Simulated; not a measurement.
# O2HgCs2, PBE: a self-consistent calculation at fixed positions

Program: an electronic-structure code (development build), plane waves with its own PAW datasets. The cell matches entry 1537428 of the Crystallography Open Database, at 0.994 times its volume per atom.

## Input

Lengths are in Å, energies in eV and positions fractional. Keys for the starting density, mixing and convergence are left out.

```yaml
crystal:
  lattice:
    - [0.0, 4.341553, 0.0]
    - [4.341553, 0.0, 0.0]
    - [2.170776, 2.170776, -7.240911]
  atoms:
    - { symbol: O, position: [0.136, 0.136, 0.728] }
    - { symbol: O, position: [0.864, 0.864, 0.272] }
    - { symbol: Hg, position: [0.0, 0.0, 0.0] }
    - { symbol: Cs, position: [0.343, 0.343, 0.314] }
    - { symbol: Cs, position: [0.657, 0.657, 0.686] }
kpoints:
  mp_grid: { grid: [4, 4, 3], shift: [0.0, 0.0, 0.0] }
magnetization:
  spin_polarized: false
scf:
  occupations: { method: methfessel_paxton, width: 0.0335 }
  lower_state_search: "off"
hamiltonian:
  pseudopotentials: { kind: paw }
  xc: pbe
basis:
  ecutwfc: 420
```

## Result

- Free energy: -26290.0058 eV per cell, -5258.0012 eV per atom (its zero depends on the PAW datasets)
- Energy extrapolated to zero smearing: -26290.0058 eV per cell
- Valence electrons: 50
- k-points at the start of the run: 17
- Spin: not polarised

Electrons near each atom are the smooth valence density's integral over a sphere (radii in Å: O 0.95, Hg 1.40, Cs 1.40). The spheres may overlap, only waves up to 11 Å⁻¹ are summed, and the values aren't ionic charges.

| Atom | Electrons |
|---|---|
| O 1 | 5.57 |
| O 2 | 5.57 |
| Hg 3 | 18.89 |
| Cs 4 | 6.71 |
| Cs 5 | 6.71 |

Long-wave Fourier components of the smooth valence density, as its integral over the cell times exp(-iG·r), in electrons:

| h k l | d, Å | Re | Im |
|---|---|---|---|
| 0 0 1 | 7.241 | 10.8 | 0.00 |
| 0 1 0 | 4.159 | 17.0 | 0.00 |
| 0 1 1 | 4.159 | 17.0 | 0.00 |
| 1 0 0 | 4.159 | 17.0 | 0.00 |
| 1 0 1 | 4.159 | 17.0 | 0.00 |
| 0 0 2 | 3.620 | -1.51 | 0.00 |
| 0 1 2 | 3.228 | 12.0 | 0.00 |
| 0 1 -1 | 3.228 | 12.0 | 0.00 |
| 1 0 2 | 3.228 | 12.0 | 0.00 |
| 1 0 -1 | 3.228 | 12.0 | 0.00 |
| 1 1 1 | 3.070 | 28.1 | 0.00 |
| 1 -1 0 | 3.070 | 28.1 | 0.00 |
| 1 1 0 | 2.826 | 8.52 | 0.00 |
| 1 1 2 | 2.826 | 8.52 | 0.00 |

This state isn't known to be the ground state.
